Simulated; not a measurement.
# S4Sb4I4, PBE: a self-consistent calculation at fixed positions

Program: an electronic-structure code (development build), plane waves with its own PAW datasets. The cell is a slab in vacuum. It was generated, and needn't be a real material.

## Input

Lengths are in Å, energies in eV and positions fractional. Keys for the starting density, mixing and convergence are left out.

```yaml
crystal:
  lattice:
    - [10.166493, 0.0, 0.0]
    - [-0.025403, 4.041807, 0.0]
    - [0.0, 0.0, 24.39029024]
  atoms:
    - { symbol: S, position: [0.033408, 0.242567, 0.44953899] }
    - { symbol: S, position: [0.937022, 0.723649, 0.57412814] }
    - { symbol: S, position: [0.428205, 0.245295, 0.6493999] }
    - { symbol: S, position: [0.548328, 0.762982, 0.40358612] }
    - { symbol: Sb, position: [0.101974, 0.145962, 0.56498419] }
    - { symbol: Sb, position: [0.859951, 0.743349, 0.49002299] }
    - { symbol: Sb, position: [0.405709, 0.239143, 0.39329101] }
    - { symbol: Sb, position: [0.607266, 0.739239, 0.65150066] }
    - { symbol: I, position: [0.808619, 0.169779, 0.35350775] }
    - { symbol: I, position: [0.153974, 0.759648, 0.34849934] }
    - { symbol: I, position: [0.65375, 0.246324, 0.52373419] }
    - { symbol: I, position: [0.310583, 0.714688, 0.52056906] }
kpoints:
  mp_grid: { grid: [2, 5, 1], shift: [0.5, 0.5, 0.0] }
magnetization:
  spin_polarized: false
scf:
  occupations: { method: cold, width: 0.0158 }
  lower_state_search: "off"
hamiltonian:
  pseudopotentials: { kind: paw }
  xc: pbe
efield:
  axis: 3
  dipole_correction: true
  amplitude: -0.103
basis:
  ecutwfc: 420
```

## Result

- Free energy: -59595.8189 eV per cell, -4966.3182 eV per atom (its zero depends on the PAW datasets)
- Energy extrapolated to zero smearing: -59595.8180 eV per cell
- Valence electrons: 152
- k-points at the start of the run: 5
- Spin: not polarised

Electrons near each atom are the smooth valence density's integral over a sphere (radii in Å: S 1.32, Sb 1.40, I 1.40). The spheres may overlap, only waves up to 11 Å⁻¹ are summed, and the values aren't ionic charges.

| Atom | Electrons |
|---|---|
| S 1 | 5.01 |
| S 2 | 5.58 |
| S 3 | 5.03 |
| S 4 | 5.22 |
| Sb 5 | 12.94 |
| Sb 6 | 13.10 |
| Sb 7 | 12.86 |
| Sb 8 | 12.78 |
| I 9 | 14.94 |
| I 10 | 14.97 |
| I 11 | 15.06 |
| I 12 | 15.05 |

Long-wave Fourier components of the smooth valence density, as its integral over the cell times exp(-iG·r), in electrons:

| h k l | d, Å | Re | Im |
|---|---|---|---|
| 0 0 1 | 24.390 | -121 | -12.4 |
| 0 0 2 | 12.195 | 52.7 | 12.7 |
| 1 0 0 | 10.166 | -2.35 | 3.58 |
| 1 0 1 | 9.384 | -5.23 | -14.9 |
| 1 0 -1 | 9.384 | 5.13 | 10.0 |
| 0 0 3 | 8.130 | 4.13 | 1.69 |
| 1 0 2 | 7.809 | 10.1 | 9.68 |
| 1 0 -2 | 7.809 | 0.38 | -8.63 |
| 1 0 3 | 6.349 | -7.69 | 7.57 |
| 1 0 -3 | 6.349 | -10.3 | -9.63 |
| 0 0 4 | 6.098 | -16.7 | -22.2 |
| 1 0 4 | 5.229 | -0.35 | -18.1 |
| 1 0 -4 | 5.229 | 17.0 | 28.9 |
| 2 0 0 | 5.083 | -8.25 | -5.06 |

This state isn't known to be the ground state.
